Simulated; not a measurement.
# Mo6NaSe8, PBE: a self-consistent calculation at fixed positions

Program: an electronic-structure code (development build), plane waves with its own PAW datasets. The cell is strained, with displaced atoms. It was generated, and needn't be a real material.

## Input

Lengths are in Å, energies in eV and positions fractional. Keys for the starting density, mixing and convergence are left out.

```yaml
crystal:
  lattice:
    - [4.934683, 2.992062, 3.897356]
    - [-4.815818, 2.82614, 3.869084]
    - [-0.08426, -5.899437, 3.940697]
  atoms:
    - { symbol: Mo, position: [0.418653, 0.528134, 0.209675] }
    - { symbol: Mo, position: [0.213768, 0.409329, 0.565602] }
    - { symbol: Mo, position: [0.562327, 0.23004, 0.3981] }
    - { symbol: Mo, position: [0.59147, 0.438212, 0.753807] }
    - { symbol: Mo, position: [0.735449, 0.613719, 0.43817] }
    - { symbol: Mo, position: [0.431792, 0.779992, 0.575588] }
    - { symbol: Na, position: [0.993496, 0.997989, 0.021672] }
    - { symbol: Se, position: [0.77409, 0.390985, 0.09829] }
    - { symbol: Se, position: [0.10262, 0.756702, 0.349632] }
    - { symbol: Se, position: [0.352165, 0.12023, 0.727474] }
    - { symbol: Se, position: [0.255544, 0.62133, 0.890959] }
    - { symbol: Se, position: [0.862222, 0.239993, 0.620669] }
    - { symbol: Se, position: [0.629417, 0.885484, 0.237062] }
    - { symbol: Se, position: [0.230762, 0.227702, 0.249327] }
    - { symbol: Se, position: [0.774691, 0.771357, 0.763264] }
kpoints:
  mp_grid: { grid: [3, 3, 3], shift: [0.5, 0.5, 0.5] }
magnetization:
  spin_polarized: false
scf:
  occupations: { method: fermi_dirac }
  lower_state_search: "off"
hamiltonian:
  pseudopotentials: { kind: paw }
  xc: pbe
basis:
  ecutwfc: 420
```

## Result

- Free energy: -74981.0904 eV per cell, -4998.7394 eV per atom (its zero depends on the PAW datasets)
- Energy extrapolated to zero smearing: -74980.9301 eV per cell
- Valence electrons: 221
- k-points at the start of the run: 14
- Spin: not polarised

Electrons near each atom are the smooth valence density's integral over a sphere (radii in Å: Mo 1.40, Na 1.40, Se 1.40). The spheres may overlap, only waves up to 11 Å⁻¹ are summed, and the values aren't ionic charges.

| Atom | Electrons |
|---|---|
| Mo 1 | 12.61 |
| Mo 2 | 12.54 |
| Mo 3 | 12.67 |
| Mo 4 | 12.61 |
| Mo 5 | 12.71 |
| Mo 6 | 12.52 |
| Na 7 | 8.28 |
| Se 8 | 14.94 |
| Se 9 | 14.94 |
| Se 10 | 15.13 |
| Se 11 | 15.02 |
| Se 12 | 15.11 |
| Se 13 | 15.11 |
| Se 14 | 15.26 |
| Se 15 | 15.11 |

Long-wave Fourier components of the smooth valence density, as its integral over the cell times exp(-iG·r), in electrons:

| h k l | d, Å | Re | Im |
|---|---|---|---|
| 0 0 1 | 7.083 | -27.7 | -3.37 |
| 1 0 0 | 6.953 | -25.7 | 1.92 |
| 0 1 0 | 6.792 | -25.7 | -0.58 |
| 1 0 -1 | 5.104 | 11.8 | 1.27 |
| 0 1 -1 | 4.955 | 0.10 | 5.39 |
| 1 -1 0 | 4.873 | 14.0 | -0.88 |
| 0 1 1 | 4.850 | 0.70 | 1.98 |
| 1 1 0 | 4.844 | 3.12 | 0.14 |
| 1 0 1 | 4.831 | 7.94 | -0.11 |
| 1 1 -1 | 4.102 | 10.1 | 0.22 |
| 1 -1 -1 | 4.059 | 7.15 | 4.32 |
| 1 -1 1 | 3.972 | 4.55 | -0.22 |
| 1 1 1 | 3.902 | 23.4 | 2.87 |
| 0 0 2 | 3.541 | -33.6 | -8.38 |

This state isn't known to be the ground state.
